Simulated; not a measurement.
# Sn4Rh4, r2SCAN: a self-consistent calculation at fixed positions

Program: an electronic-structure code (development build), plane waves with its own PAW datasets. The cell is strained, with displaced atoms. It was generated, and needn't be a real material.

## Input

Lengths are in Å, energies in eV and positions fractional. Keys for the starting density, mixing and convergence are left out.

```yaml
crystal:
  lattice:
    - [5.02374, -0.012647, -0.05837]
    - [-0.012647, 5.069679, 0.025518]
    - [-0.05837, 0.025518, 4.985746]
  atoms:
    - { symbol: Sn, position: [0.824276, 0.82303, 0.835772] }
    - { symbol: Sn, position: [0.64965, 0.154294, 0.340059] }
    - { symbol: Sn, position: [0.348246, 0.64642, 0.170339] }
    - { symbol: Sn, position: [0.157669, 0.339082, 0.658067] }
    - { symbol: Rh, position: [0.138792, 0.134236, 0.13756] }
    - { symbol: Rh, position: [0.363729, 0.865079, 0.646423] }
    - { symbol: Rh, position: [0.655774, 0.353681, 0.854039] }
    - { symbol: Rh, position: [0.857119, 0.63953, 0.335428] }
kpoints:
  mp_grid: { grid: [4, 4, 4], shift: [0.5, 0.0, 0.5] }
magnetization:
  spin_polarized: false
scf:
  occupations: { method: gaussian, width: 0.0379 }
  lower_state_search: "off"
hamiltonian:
  pseudopotentials: { kind: paw }
  xc: r2scan
basis:
  ecutwfc: 500
```

## Result

- Free energy: -49818.5623 eV per cell, -6227.3203 eV per atom (its zero depends on the PAW datasets)
- Energy extrapolated to zero smearing: -49818.5612 eV per cell
- Valence electrons: 124
- k-points at the start of the run: 32
- Spin: not polarised

Electrons near each atom are the smooth valence density's integral over a sphere (radii in Å: Sn 1.40, Rh 1.40). The spheres may overlap, only waves up to 11 Å⁻¹ are summed, and the values aren't ionic charges.

| Atom | Electrons |
|---|---|
| Sn 1 | 12.65 |
| Sn 2 | 12.60 |
| Sn 3 | 12.57 |
| Sn 4 | 12.57 |
| Rh 5 | 16.51 |
| Rh 6 | 16.59 |
| Rh 7 | 16.58 |
| Rh 8 | 16.58 |

Long-wave Fourier components of the smooth valence density, as the integral over the cell of the density times exp(-iG·r), in electrons:

| h k l | d, Å | Re | Im |
|---|---|---|---|
| 0 1 0 | 5.069 | -0.27 | -0.12 |
| 1 0 0 | 5.023 | -1.14 | 1.86 |
| 0 0 1 | 4.984 | 1.02 | -0.72 |
| 1 0 -1 | 3.580 | 2.20 | 8.79 |
| 1 -1 0 | 3.577 | -0.35 | -7.04 |
| 0 1 1 | 3.572 | 0.17 | -4.99 |
| 1 1 0 | 3.559 | -2.69 | -8.91 |
| 0 1 -1 | 3.537 | -1.87 | -6.93 |
| 1 0 1 | 3.498 | 1.10 | -5.45 |
| 1 -1 -1 | 2.939 | 16.2 | 1.33 |
| 1 1 -1 | 2.910 | 12.2 | -0.89 |
| 1 1 1 | 2.884 | 16.0 | -1.58 |
| 1 -1 1 | 2.874 | 14.6 | -3.58 |
| 0 2 0 | 2.535 | -17.9 | -1.58 |

This state isn't known to be the ground state.
